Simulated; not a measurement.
# ThAs, r2SCAN: a self-consistent calculation at fixed positions

Program: an electronic-structure code (development build), plane waves with its own PAW datasets. The cell is a known structure type with other elements put in, at an estimated volume. It was generated, and needn't be a real material.

## Input

Lengths are in Å, energies in eV and positions fractional. Keys for the starting density, mixing and convergence are left out.

```yaml
crystal:
  lattice:
    - [0.0, 2.976413, 2.976413]
    - [2.976413, 0.0, 2.976413]
    - [2.976413, 2.976413, 0.0]
  atoms:
    - { symbol: Th, position: [0.0, 0.0, 0.0] }
    - { symbol: As, position: [0.5, 0.5, 0.5] }
kpoints:
  mp_grid: { grid: [5, 5, 5], shift: [0.0, 0.0, 0.0] }
magnetization:
  spin_polarized: false
scf:
  occupations: { method: fermi_dirac }
  lower_state_search: "off"
hamiltonian:
  pseudopotentials: { kind: paw }
  xc: r2scan
basis:
  ecutwfc: 500
```

## Result

- Free energy: -18112.3679 eV per cell, -9056.1840 eV per atom (its zero depends on the PAW datasets)
- Energy extrapolated to zero smearing: -18112.3475 eV per cell
- Valence electrons: 27
- k-points at the start of the run: 10
- Spin: not polarised

Electrons near each atom are the smooth valence density's integral over a sphere (radii in Å: Th 1.40, As 1.40). The spheres may overlap, only waves up to 11 Å⁻¹ are summed, and the values aren't ionic charges.

| Atom | Electrons |
|---|---|
| Th 1 | 8.52 |
| As 2 | 14.44 |

Long-wave Fourier components of the smooth valence density, as its integral over the cell times exp(-iG·r), in electrons:

| h k l | d, Å | Re | Im |
|---|---|---|---|
| 0 0 1 | 3.437 | -6.19 | 0.00 |
| 0 1 0 | 3.437 | -6.19 | 0.00 |
| 1 0 0 | 3.437 | -6.19 | 0.00 |
| 1 1 1 | 3.437 | -6.19 | 0.00 |
| 0 1 1 | 2.976 | 13.8 | 0.00 |
| 1 0 1 | 2.976 | 13.8 | 0.00 |
| 1 1 0 | 2.976 | 13.8 | 0.00 |
| 0 1 -1 | 2.105 | 8.83 | 0.00 |
| 1 0 -1 | 2.105 | 8.83 | 0.00 |
| 1 1 2 | 2.105 | 8.83 | 0.00 |
| 1 -1 0 | 2.105 | 8.83 | 0.00 |
| 1 2 1 | 2.105 | 8.83 | 0.00 |
| 2 1 1 | 2.105 | 8.83 | 0.00 |
| 0 1 2 | 1.795 | -5.77 | 0.00 |

This state isn't known to be the ground state.
